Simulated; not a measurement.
# Mo2As4, LDA with spin-orbit coupling: a self-consistent calculation at fixed positions

Program: an electronic-structure code (development build), plane waves with its own PAW datasets. The cell is strained, with displaced atoms. It was generated, and needn't be a real material.

## Input

Lengths are in Å, energies in eV and positions fractional. Keys for the starting density, mixing and convergence are left out.

```yaml
crystal:
  lattice:
    - [0.005668, 3.348359, -0.010047]
    - [4.547419, -1.666392, 0.004677]
    - [-0.749995, 1.693372, -6.865336]
  atoms:
    - { symbol: Mo, position: [0.849902, 0.413839, 0.716072] }
    - { symbol: Mo, position: [0.163423, 0.610752, 0.289741] }
    - { symbol: As, position: [0.146405, 0.239408, 0.957688] }
    - { symbol: As, position: [0.897287, 0.737618, 0.033473] }
    - { symbol: As, position: [0.610886, 0.809803, 0.602637] }
    - { symbol: As, position: [0.386543, 0.211151, 0.389526] }
kpoints:
  mp_grid: { grid: [6, 4, 3], shift: [0.0, 0.5, 0.0] }
magnetization:
  noncollinear: true
  spin_orbit: true
scf:
  occupations: { method: methfessel_paxton, width: 0.0108 }
hamiltonian:
  pseudopotentials: { kind: paw_fr }
  xc: lda
basis:
  ecutwfc: 420
```

## Result

- Free energy: -28784.5498 eV per cell, -4797.4250 eV per atom (its zero depends on the PAW datasets)
- Energy extrapolated to zero smearing: -28784.5498 eV per cell
- Valence electrons: 88
- k-points at the start of the run: 36
- Spin: spinor wavefunctions, with every site's spin moment under 0.01 μB

Electrons near each atom are the smooth valence density's integral over a sphere (radii in Å: Mo 1.40, As 1.40). The spheres may overlap, only waves up to 11 Å⁻¹ are summed, and the values aren't ionic charges.

| Atom | Electrons |
|---|---|
| Mo 1 | 12.77 |
| Mo 2 | 12.77 |
| As 3 | 14.29 |
| As 4 | 14.38 |
| As 5 | 14.13 |
| As 6 | 14.13 |

Long-wave Fourier components of the smooth valence density, as its integral over the cell times exp(-iG·r), in electrons:

| h k l | d, Å | Re | Im |
|---|---|---|---|
| 0 0 1 | 6.860 | -0.51 | 0.32 |
| 0 1 0 | 4.523 | -9.82 | 0.83 |
| 0 1 -1 | 3.981 | -4.84 | -0.55 |
| 0 1 1 | 3.600 | 0.15 | -0.03 |
| 0 0 2 | 3.430 | 8.55 | 1.90 |
| 1 0 0 | 3.087 | 7.61 | -2.47 |
| 1 -1 1 | 3.086 | 1.50 | -3.51 |
| 1 0 1 | 3.043 | 6.50 | -0.88 |
| 1 -1 0 | 3.029 | 7.04 | -2.88 |
| 0 1 -2 | 2.889 | -11.2 | 1.21 |
| 1 -1 2 | 2.640 | 32.4 | 1.38 |
| 1 0 -1 | 2.631 | 36.8 | -2.06 |
| 0 1 2 | 2.600 | 32.3 | 0.03 |
| 1 0 2 | 2.553 | 23.4 | -0.82 |

This state isn't known to be the ground state.
